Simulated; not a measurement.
# Pt3Mn, a composed functional +U: a self-consistent calculation at fixed positions

Program: an electronic-structure code (development build), plane waves with its own PAW datasets. The cell is a crystal's, with a point defect. It was generated, and needn't be a real material.

## Input

Lengths are in Å, energies in eV and positions fractional. Keys for the starting density, mixing and convergence are left out.

```yaml
crystal:
  lattice:
    - [3.926558, 0.013037, 0.036765]
    - [0.013037, 3.961902, -0.065075]
    - [0.036765, -0.065075, 3.976707]
  atoms:
    - { symbol: Pt, position: [0.024202, 0.986287, 0.015037] }
    - { symbol: Pt, position: [0.032245, 0.461018, 0.515279] }
    - { symbol: Mn, position: [0.493786, 0.024738, 0.495247] }
    - { symbol: Pt, position: [0.504015, 0.503547, 0.981656] }
kpoints:
  mp_grid: { grid: [5, 5, 5], shift: [0.0, 0.5, 0.0] }
magnetization:
  spin_polarized: false
scf:
  occupations: { method: fermi_dirac }
  lower_state_search: "off"
hamiltonian:
  pseudopotentials: { kind: paw }
  xc: { exchange: r2scan, correlation: pbe }
  hubbard:
    projectors: all-electron-ortho-atomic
    sites: [{ species: Mn, l: d, u_eff: 4.83 }]
basis:
  ecutwfc: 500
```

## Result

- Free energy: -41503.8339 eV per cell, -10375.9585 eV per atom (its zero depends on the PAW datasets)
- Energy extrapolated to zero smearing: -41503.7571 eV per cell
- Valence electrons: 69
- k-points at the start of the run: 63
- Spin: not polarised

Electrons near each atom are the smooth valence density's integral over a sphere (radii in Å: Pt 1.40, Mn 1.40). The spheres may overlap, only waves up to 11 Å⁻¹ are summed, and the values aren't ionic charges.

| Atom | Electrons |
|---|---|
| Pt 1 | 17.04 |
| Pt 2 | 17.10 |
| Mn 3 | 14.43 |
| Pt 4 | 17.05 |

Eigenvalues of the Hubbard occupation matrices (for one spin):

- Mn 3 3d: 0.06 0.09 0.89 0.90 0.94

Long-wave Fourier components of the smooth valence density, as its integral over the cell times exp(-iG·r), in electrons:

| h k l | d, Å | Re | Im |
|---|---|---|---|
| 0 0 1 | 3.975 | 1.28 | 1.20 |
| 0 1 0 | 3.960 | -1.16 | -3.67 |
| 1 0 0 | 3.926 | 0.93 | -4.82 |
| 0 1 -1 | 2.853 | -0.23 | 8.65 |
| 1 0 1 | 2.820 | -0.06 | 0.30 |
| 1 1 0 | 2.798 | 0.25 | -0.42 |
| 1 -1 0 | 2.778 | 1.10 | 0.03 |
| 1 0 -1 | 2.767 | -0.01 | 2.01 |
| 0 1 1 | 2.760 | 0.15 | 1.74 |
| 1 -1 1 | 2.317 | 30.9 | -3.95 |
| 1 1 -1 | 2.299 | 32.2 | -1.22 |
| 1 1 1 | 2.277 | 31.9 | -1.89 |
| 1 -1 -1 | 2.239 | 30.7 | -3.27 |
| 0 0 2 | 1.987 | 26.0 | -0.52 |

A later search on this cell and these settings reached a state 14 meV per atom lower, so the state above isn't the ground state.
